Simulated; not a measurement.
# Nb6Pt2, r2SCAN: a self-consistent calculation at fixed positions

Program: an electronic-structure code (development build), plane waves with its own PAW datasets. The cell is disordered. It was generated, and needn't be a real material.

## Input

Lengths are in Å, energies in eV and positions fractional. Keys for the starting density, mixing and convergence are left out.

```yaml
crystal:
  lattice:
    - [4.91793, 0.496642, 0.375635]
    - [1.688982, 5.912133, 0.802148]
    - [-0.280615, 0.00012, 5.382578]
  atoms:
    - { symbol: Nb, position: [0.507294, 0.623575, 0.577334] }
    - { symbol: Nb, position: [0.084919, 0.085829, 0.356027] }
    - { symbol: Nb, position: [0.639233, 0.045703, 0.082471] }
    - { symbol: Nb, position: [0.180181, 0.970488, 0.869097] }
    - { symbol: Nb, position: [0.168306, 0.446121, 0.899784] }
    - { symbol: Nb, position: [0.541692, 0.165292, 0.568715] }
    - { symbol: Pt, position: [0.017357, 0.568923, 0.384614] }
    - { symbol: Pt, position: [0.638188, 0.621782, 0.070067] }
kpoints:
  mp_grid: { grid: [4, 3, 4], shift: [0.5, 0.5, 0.5] }
magnetization:
  spin_polarized: false
scf:
  occupations: { method: fermi_dirac }
  lower_state_search: "off"
hamiltonian:
  pseudopotentials: { kind: paw }
  xc: r2scan
basis:
  ecutwfc: 500
```

## Result

- Free energy: -52453.1139 eV per cell, -6556.6392 eV per atom (its zero depends on the PAW datasets)
- Energy extrapolated to zero smearing: -52452.9774 eV per cell
- Valence electrons: 114
- k-points at the start of the run: 24
- Spin: not polarised

Electrons near each atom are the smooth valence density's integral over a sphere (radii in Å: Nb 1.40, Pt 1.40). The spheres may overlap, only waves up to 11 Å⁻¹ are summed, and the values aren't ionic charges.

| Atom | Electrons |
|---|---|
| Nb 1 | 11.39 |
| Nb 2 | 11.44 |
| Nb 3 | 11.54 |
| Nb 4 | 11.55 |
| Nb 5 | 11.35 |
| Nb 6 | 11.50 |
| Pt 7 | 17.20 |
| Pt 8 | 17.31 |

Long-wave Fourier components of the smooth valence density, as the integral over the cell of the density times exp(-iG·r), in electrons:

| h k l | d, Å | Re | Im |
|---|---|---|---|
| 0 1 0 | 5.709 | -7.64 | 5.44 |
| 0 0 1 | 5.353 | 1.81 | -6.94 |
| 1 0 0 | 4.593 | -3.04 | -2.33 |
| 1 1 0 | 4.497 | -10.0 | -5.72 |
| 0 1 1 | 4.149 | 7.64 | 7.57 |
| 0 1 -1 | 3.700 | -0.08 | 2.27 |
| 1 1 1 | 3.568 | -4.23 | 0.16 |
| 1 0 -1 | 3.522 | -17.1 | 14.6 |
| 1 0 1 | 3.450 | 5.38 | -4.97 |
| 1 1 -1 | 3.331 | -0.52 | -14.4 |
| 1 -1 0 | 3.061 | 2.46 | -1.05 |
| 1 2 0 | 2.977 | 28.9 | 2.69 |
| 0 2 0 | 2.855 | 23.5 | -33.0 |
| 1 -1 -1 | 2.748 | 8.11 | 4.97 |

This state isn't known to be the ground state.
